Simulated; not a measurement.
# CH4, r2SCAN: a self-consistent calculation at fixed positions

Program: an electronic-structure code (development build), plane waves with its own PAW datasets. The system is an isolated atom, molecule or cluster in a periodic box.

## Input

Lengths are in Å, energies in eV and positions fractional. Keys for the starting density, mixing and convergence are left out.

```yaml
crystal:
  lattice:
    - [12.026445, 0.0, 0.0]
    - [0.0, 12.069526, 0.0]
    - [0.0, 0.0, 12.086405]
  atoms:
    - { symbol: C, position: [0.483948732, 0.514639019, 0.482315798] }
    - { symbol: H, position: [0.433481998, 0.568065302, 0.431331492] }
    - { symbol: H, position: [0.448488178, 0.431934698, 0.480673554] }
    - { symbol: H, position: [0.566518002, 0.513455243, 0.452068343] }
    - { symbol: H, position: [0.482438802, 0.54203881, 0.568668508] }
kpoints:
  mp_grid: { grid: [1, 1, 1], shift: [0.0, 0.0, 0.0] }
magnetization:
  spin_polarized: false
scf:
  occupations: { method: fixed }
  lower_state_search: "off"
hamiltonian:
  pseudopotentials: { kind: paw }
  xc: r2scan
basis:
  ecutwfc: 500
```

## Result

- Free energy: -316.6737 eV per cell, -63.3347 eV per atom (its zero depends on the PAW datasets)
- Valence electrons: 8
- k-points at the start of the run: 1
- Spin: not polarised

Electrons near each atom are the smooth valence density's integral over a sphere (radii in Å: C 1.06, H 0.66). The spheres may overlap, only waves up to 11 Å⁻¹ are summed, and the values aren't ionic charges.

| Atom | Electrons |
|---|---|
| C 1 | 4.65 |
| H 2 | 0.89 |
| H 3 | 0.88 |
| H 4 | 0.92 |
| H 5 | 0.87 |

Long-wave Fourier components of the smooth valence density, as its integral over the cell times exp(-iG·r), in electrons:

| h k l | d, Å | Re | Im |
|---|---|---|---|
| 0 0 1 | 12.086 | -7.52 | -0.83 |
| 0 1 0 | 12.069 | -7.54 | 0.69 |
| 1 0 0 | 12.026 | -7.53 | -0.81 |
| 0 1 1 | 8.540 | 7.17 | 0.16 |
| 0 1 -1 | 8.540 | 7.02 | -1.39 |
| 1 0 1 | 8.525 | 7.00 | 1.50 |
| 1 0 -1 | 8.525 | 7.16 | 0.00 |
| 1 1 0 | 8.519 | 7.17 | 0.07 |
| 1 -1 0 | 8.519 | 7.04 | 1.37 |
| 1 1 1 | 6.963 | -6.73 | -0.83 |
| 1 1 -1 | 6.963 | -6.74 | 0.64 |
| 1 -1 1 | 6.963 | -6.51 | -1.93 |
| 1 -1 -1 | 6.963 | -6.76 | -0.58 |
| 0 0 2 | 6.043 | 6.24 | 1.49 |

This state isn't known to be the ground state.
